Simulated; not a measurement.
# Au2TbIn, a composed functional: a self-consistent calculation at fixed positions

Program: an electronic-structure code (development build), plane waves with its own PAW datasets. The cell is a crystal's, with a point defect. It was generated, and needn't be a real material.

## Input

Lengths are in Å, energies in eV and positions fractional. Keys for the starting density, mixing and convergence are left out.

```yaml
crystal:
  lattice:
    - [0.066449, 3.513706, 3.619818]
    - [3.509049, 0.084126, 3.60214]
    - [3.543137, 3.530116, 0.050039]
  atoms:
    - { symbol: Au, position: [0.249317, 0.248129, 0.300942] }
    - { symbol: Tb, position: [0.74602, 0.721598, 0.723195] }
    - { symbol: Au, position: [0.544292, 0.425873, 0.511623] }
    - { symbol: In, position: [0.005515, 0.07258, 0.915552] }
kpoints:
  mp_grid: { grid: [5, 5, 5], shift: [0.0, 0.0, 0.5] }
magnetization:
  spin_polarized: false
scf:
  occupations: { method: fermi_dirac }
  lower_state_search: "off"
hamiltonian:
  pseudopotentials: { kind: paw }
  xc:
    exchange: { pbe: { weight: 1.0, kappa: 0.458, mu: 0.2372 } }
    correlation: { pbe: { weight: 1.0, beta: 0.06 } }
basis:
  ecutwfc: 420
```

## Result

- Free energy: -41868.5317 eV per cell, -10467.1329 eV per atom (its zero depends on the PAW datasets)
- Energy extrapolated to zero smearing: -41868.1082 eV per cell
- Valence electrons: 70
- k-points at the start of the run: 63
- Spin: not polarised

Electrons near each atom are the smooth valence density's integral over a sphere (radii in Å: Au 1.40, Tb 1.40, In 1.40). The spheres may overlap, only waves up to 11 Å⁻¹ are summed, and the values aren't ionic charges.

| Atom | Electrons |
|---|---|
| Au 1 | 17.87 |
| Tb 2 | 17.01 |
| Au 3 | 17.87 |
| In 4 | 11.70 |

Long-wave Fourier components of the smooth valence density, as the integral over the cell of the density times exp(-iG·r), in electrons:

| h k l | d, Å | Re | Im |
|---|---|---|---|
| 1 1 1 | 4.141 | 4.56 | -0.62 |
| 0 0 1 | 4.064 | -13.2 | 5.98 |
| 1 0 0 | 4.036 | -4.80 | 3.26 |
| 0 1 0 | 4.009 | -6.81 | -11.2 |
| 1 1 0 | 3.585 | -5.43 | -4.51 |
| 0 1 1 | 3.492 | -4.02 | 5.25 |
| 1 0 1 | 3.478 | -5.32 | 1.11 |
| 2 1 1 | 2.521 | 34.6 | -0.58 |
| 1 2 1 | 2.512 | 31.7 | 5.19 |
| 1 1 2 | 2.500 | 31.3 | 3.22 |
| 1 0 -1 | 2.491 | 33.7 | -3.62 |
| 0 1 -1 | 2.473 | 30.4 | 3.01 |
| 1 -1 0 | 2.430 | 31.3 | -5.41 |
| 2 2 1 | 2.173 | -9.87 | -5.20 |

This state isn't known to be the ground state. Spin polarisation was switched off, and a magnetic state may lie much lower.
